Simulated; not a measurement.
# Se2CrK, a composed functional: a self-consistent calculation at fixed positions

Program: an electronic-structure code (development build), plane waves with its own PAW datasets. The cell matches entry 4004049 of the Crystallography Open Database, at 1.039 times its volume per atom.

## Input

Lengths are in Å, energies in eV and positions fractional. Keys for the starting density, mixing and convergence are left out.

```yaml
crystal:
  lattice:
    - [0.0, 3.849762, 0.0]
    - [3.33431, -1.924881, 0.0]
    - [-1.10984, 1.924881, -7.486638]
  atoms:
    - { symbol: Se, position: [0.77273, 0.72715, 0.18169] }
    - { symbol: Se, position: [0.22727, 0.27285, 0.81831] }
    - { symbol: Cr, position: [0.5, 0.0, 0.0], spin: 3.0 }
    - { symbol: K, position: [0.0, 0.5, 0.5] }
kpoints:
  mp_grid: { grid: [3, 3, 1], shift: [0, 0, 0] }
magnetization:
  spin_polarized: true
scf:
  occupations: { method: fermi_dirac }
hamiltonian:
  pseudopotentials: { kind: paw }
  xc: { preset: r2scan0, exx: 0.078 }
basis:
  ecutwfc: 500
```

## Result

The hybrid ran on the mesh above. Its free energy and density were then corrected to a 6×6×3 mesh, by adding the change that an r2SCAN run showed between the two meshes.

- Free energy: -15885.0438 eV per cell, -3971.2610 eV per atom (its zero depends on the PAW datasets)
- Valence electrons: 55
- k-points at the start of the run: 5
- Spin: collinear
- Total spin moment of the cell: about 3.0 μB

Electrons near each atom are the smooth valence density's integral over a sphere (radii in Å: Se 1.40, Cr 1.40, K 1.40). The spheres may overlap, only waves up to 11 Å⁻¹ are summed, and the values aren't ionic charges. The spin moments are the program's own, from other spheres that don't overlap.

| Atom | Electrons | Spin moment, μB |
|---|---|---|
| Se 1 | 15.14 | -0.14 |
| Se 2 | 15.14 | -0.14 |
| Cr 3 | 13.04 | 3.09 |
| K 4 | 7.83 | -0.01 |

Long-wave Fourier components of the smooth valence density, as the integral over the cell of the density times exp(-iG·r), in electrons:

| h k l | d, Å | Re | Im |
|---|---|---|---|
| 0 0 1 | 7.487 | 17.5 | 0.00 |
| 0 0 2 | 3.743 | 0.15 | 0.00 |
| 0 1 0 | 3.298 | 1.07 | 0.00 |
| 1 0 0 | 3.298 | -1.09 | 0.00 |
| 1 -1 1 | 3.298 | -1.09 | 0.00 |
| 1 0 1 | 3.196 | 6.85 | 0.00 |
| 1 -1 0 | 3.196 | 6.85 | 0.00 |
| 0 1 -1 | 3.196 | -6.86 | 0.00 |
| 0 1 1 | 2.867 | 31.7 | 0.00 |
| 1 0 -1 | 2.867 | -31.7 | 0.00 |
| 1 -1 2 | 2.867 | -31.7 | 0.00 |
| 1 0 2 | 2.677 | 9.09 | 0.00 |
| 1 -1 -1 | 2.677 | 9.09 | 0.00 |
| 0 1 -2 | 2.677 | -9.08 | 0.00 |

This state isn't known to be the ground state. The atoms' spin moments are those before the correction to the finer mesh.
